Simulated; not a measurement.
# NaFeSe2S8, r2SCAN: a self-consistent calculation at fixed positions

Program: an electronic-structure code (development build), plane waves with its own PAW datasets. The cell is a known structure type with other elements put in, then strained and with its atoms displaced. It was generated, and needn't be a real material.

## Input

Lengths are in Å, energies in eV and positions fractional. Keys for the starting density, mixing and convergence are left out.

```yaml
crystal:
  lattice:
    - [5.02856, 3.248951, -0.037727]
    - [5.093194, -3.347015, 0.04876]
    - [0.366079, 0.110658, -8.85717]
  atoms:
    - { symbol: Na, position: [0.002235, 0.002217, 0.496604] }
    - { symbol: Fe, position: [0.983011, 0.017419, 0.985751] }
    - { symbol: Se, position: [0.360337, 0.354415, 0.761256] }
    - { symbol: Se, position: [0.659038, 0.622636, 0.24103] }
    - { symbol: S, position: [0.229126, 0.241905, 0.965394] }
    - { symbol: S, position: [0.758579, 0.757458, 0.035517] }
    - { symbol: S, position: [0.274537, 0.306624, 0.575131] }
    - { symbol: S, position: [0.743634, 0.6872, 0.415316] }
    - { symbol: S, position: [0.738765, 0.239977, 0.789229] }
    - { symbol: S, position: [0.783688, 0.268583, 0.204919] }
    - { symbol: S, position: [0.283978, 0.747491, 0.204432] }
    - { symbol: S, position: [0.236134, 0.719008, 0.780606] }
kpoints:
  mp_grid: { grid: [4, 3, 2], shift: [0.5, 0.0, 0.5] }
magnetization:
  spin_polarized: false
scf:
  occupations: { method: methfessel_paxton, width: 0.0233 }
  lower_state_search: "off"
hamiltonian:
  pseudopotentials: { kind: paw }
  xc: r2scan
basis:
  ecutwfc: 500
```

## Result

- Free energy: -24169.4902 eV per cell, -2014.1242 eV per atom (its zero depends on the PAW datasets)
- Energy extrapolated to zero smearing: -24169.4902 eV per cell
- Valence electrons: 105
- k-points at the start of the run: 12
- Spin: not polarised

Electrons near each atom are the smooth valence density's integral over a sphere (radii in Å: Na 1.40, Fe 1.40, Se 1.40, S 1.32). The spheres may overlap, only waves up to 11 Å⁻¹ are summed, and the values aren't ionic charges.

| Atom | Electrons |
|---|---|
| Na 1 | 8.15 |
| Fe 2 | 15.39 |
| Se 3 | 16.38 |
| Se 4 | 16.62 |
| S 5 | 5.31 |
| S 6 | 5.31 |
| S 7 | 5.91 |
| S 8 | 6.15 |
| S 9 | 5.44 |
| S 10 | 5.58 |
| S 11 | 5.40 |
| S 12 | 5.49 |

Long-wave Fourier components of the smooth valence density, as its integral over the cell times exp(-iG·r), in electrons:

| h k l | d, Å | Re | Im |
|---|---|---|---|
| 0 0 1 | 8.855 | 15.2 | 1.02 |
| 0 1 0 | 5.576 | -0.67 | -3.04 |
| 1 0 0 | 5.472 | 5.61 | 2.43 |
| 1 1 0 | 5.056 | 16.7 | -0.88 |
| 1 0 1 | 4.748 | 33.4 | 1.56 |
| 0 1 1 | 4.719 | 33.0 | 0.97 |
| 0 1 -1 | 4.717 | -17.7 | -4.26 |
| 1 0 -1 | 4.567 | -20.3 | 2.05 |
| 1 1 1 | 4.470 | -22.5 | 0.75 |
| 0 0 2 | 4.428 | -7.56 | 2.34 |
| 1 1 -1 | 4.316 | 37.8 | -1.77 |
| 1 0 2 | 3.518 | 31.5 | 2.74 |
| 0 1 2 | 3.468 | 34.2 | 1.51 |
| 0 1 -2 | 3.467 | 33.7 | -3.14 |

This state isn't known to be the ground state.
